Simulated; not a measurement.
# HSiGaSr, PBE: a self-consistent calculation at fixed positions

Program: an electronic-structure code (development build), plane waves with its own PAW datasets. The cell is a known structure type with other elements put in, then strained and with its atoms displaced. It was generated, and needn't be a real material.

## Input

Lengths are in Å, energies in eV and positions fractional. Keys for the starting density, mixing and convergence are left out.

```yaml
crystal:
  lattice:
    - [4.225421, -0.021208, 0.02734]
    - [-2.131077, 3.679586, -0.001347]
    - [0.031829, 0.016565, 4.880809]
  atoms:
    - { symbol: H, position: [0.635199, 0.342024, 0.933109] }
    - { symbol: Si, position: [0.353155, 0.72087, 0.447798] }
    - { symbol: Ga, position: [0.67783, 0.31952, 0.524357] }
    - { symbol: Sr, position: [0.021184, 0.037475, 0.958465] }
kpoints:
  mp_grid: { grid: [5, 5, 4], shift: [0.5, 0.5, 0.0] }
magnetization:
  spin_polarized: false
scf:
  occupations: { method: fermi_dirac }
  lower_state_search: "off"
hamiltonian:
  pseudopotentials: { kind: paw }
  xc: pbe
basis:
  ecutwfc: 420
```

## Result

- Free energy: -7980.0890 eV per cell, -1995.0223 eV per atom (its zero depends on the PAW datasets)
- Energy extrapolated to zero smearing: -7980.0858 eV per cell
- Valence electrons: 28
- k-points at the start of the run: 51
- Spin: not polarised

Electrons near each atom are the smooth valence density's integral over a sphere (radii in Å: H 0.66, Si 1.40, Ga 1.40, Sr 1.40). The spheres may overlap, only waves up to 11 Å⁻¹ are summed, and the values aren't ionic charges.

| Atom | Electrons |
|---|---|
| H 1 | 0.65 |
| Si 2 | 3.36 |
| Ga 3 | 12.22 |
| Sr 4 | 8.07 |

Long-wave Fourier components of the smooth valence density, as its integral over the cell times exp(-iG·r), in electrons:

| h k l | d, Å | Re | Im |
|---|---|---|---|
| 0 0 1 | 4.880 | -5.66 | 3.06 |
| 1 -1 0 | 3.678 | -2.08 | -6.70 |
| 0 1 0 | 3.669 | 0.50 | -9.31 |
| 1 0 0 | 3.646 | -0.43 | 7.44 |
| 1 -1 1 | 2.948 | 11.9 | 6.44 |
| 0 1 1 | 2.942 | 9.91 | 5.96 |
| 1 0 1 | 2.941 | 6.77 | -6.70 |
| 1 -1 -1 | 2.926 | 8.86 | 5.53 |
| 0 1 -1 | 2.923 | 5.65 | 5.05 |
| 1 0 -1 | 2.900 | 9.77 | -7.79 |
| 0 0 2 | 2.440 | 11.4 | 0.01 |
| 1 -2 0 | 2.126 | 10.1 | -0.65 |
| 2 -1 0 | 2.112 | 10.2 | -1.47 |
| 1 1 0 | 2.107 | 10.1 | -0.77 |

This state isn't known to be the ground state.
